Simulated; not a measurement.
# SbSe4Na3, PBE: a self-consistent calculation at fixed positions

Program: an electronic-structure code (development build), plane waves with its own PAW datasets. The cell is strained, with displaced atoms. It was generated, and needn't be a real material.

## Input

Lengths are in Å, energies in eV and positions fractional. Keys for the starting density, mixing and convergence are left out.

```yaml
crystal:
  lattice:
    - [-3.972902, 3.736808, 3.819558]
    - [3.809253, -3.804904, 3.724005]
    - [3.885566, 3.717568, -3.887654]
  atoms:
    - { symbol: Sb, position: [0.002168, 0.982796, 0.003038] }
    - { symbol: Se, position: [0.356892, 0.362077, 0.369194] }
    - { symbol: Se, position: [0.612869, 0.995402, 0.008487] }
    - { symbol: Se, position: [0.982452, 0.979105, 0.611409] }
    - { symbol: Se, position: [0.012847, 0.6181, 0.995608] }
    - { symbol: Na, position: [0.006001, 0.496275, 0.502249] }
    - { symbol: Na, position: [0.487784, 0.982315, 0.490909] }
    - { symbol: Na, position: [0.489063, 0.490311, 0.990755] }
kpoints:
  mp_grid: { grid: [4, 4, 4], shift: [0.0, 0.0, 0.5] }
magnetization:
  spin_polarized: false
scf:
  occupations: { method: fermi_dirac }
  lower_state_search: "off"
hamiltonian:
  pseudopotentials: { kind: paw }
  xc: pbe
basis:
  ecutwfc: 420
```

## Result

- Free energy: -32825.4937 eV per cell, -4103.1867 eV per atom (its zero depends on the PAW datasets)
- Energy extrapolated to zero smearing: -32825.4934 eV per cell
- Valence electrons: 106
- k-points at the start of the run: 32
- Spin: not polarised

Electrons near each atom are the smooth valence density's integral over a sphere (radii in Å: Sb 1.40, Se 1.40, Na 1.40). The spheres may overlap, only waves up to 11 Å⁻¹ are summed, and the values aren't ionic charges.

| Atom | Electrons |
|---|---|
| Sb 1 | 13.28 |
| Se 2 | 15.11 |
| Se 3 | 14.94 |
| Se 4 | 14.97 |
| Se 5 | 15.07 |
| Na 6 | 8.20 |
| Na 7 | 8.20 |
| Na 8 | 8.19 |

Long-wave Fourier components of the smooth valence density, as the integral over the cell of the density times exp(-iG·r), in electrons:

| h k l | d, Å | Re | Im |
|---|---|---|---|
| 1 0 -1 | 5.503 | 11.5 | -1.73 |
| 1 -1 0 | 5.415 | 10.9 | 0.34 |
| 0 1 -1 | 5.350 | 12.7 | 2.56 |
| 0 0 1 | 5.289 | 12.0 | -1.70 |
| 0 1 0 | 5.269 | 12.7 | 2.55 |
| 1 0 0 | 5.250 | 12.8 | -3.02 |
| 1 -1 -1 | 3.844 | -6.32 | -0.88 |
| 1 1 -1 | 3.769 | -1.01 | -0.88 |
| 1 -1 1 | 3.726 | -3.93 | -1.56 |
| 2 -1 -1 | 3.173 | -2.07 | -25.7 |
| 1 0 -2 | 3.142 | -3.38 | 24.6 |
| 1 1 -2 | 3.134 | -4.00 | 28.1 |
| 2 0 -1 | 3.118 | 2.58 | -31.1 |
| 1 -2 0 | 3.102 | -0.56 | 24.2 |

This state isn't known to be the ground state.
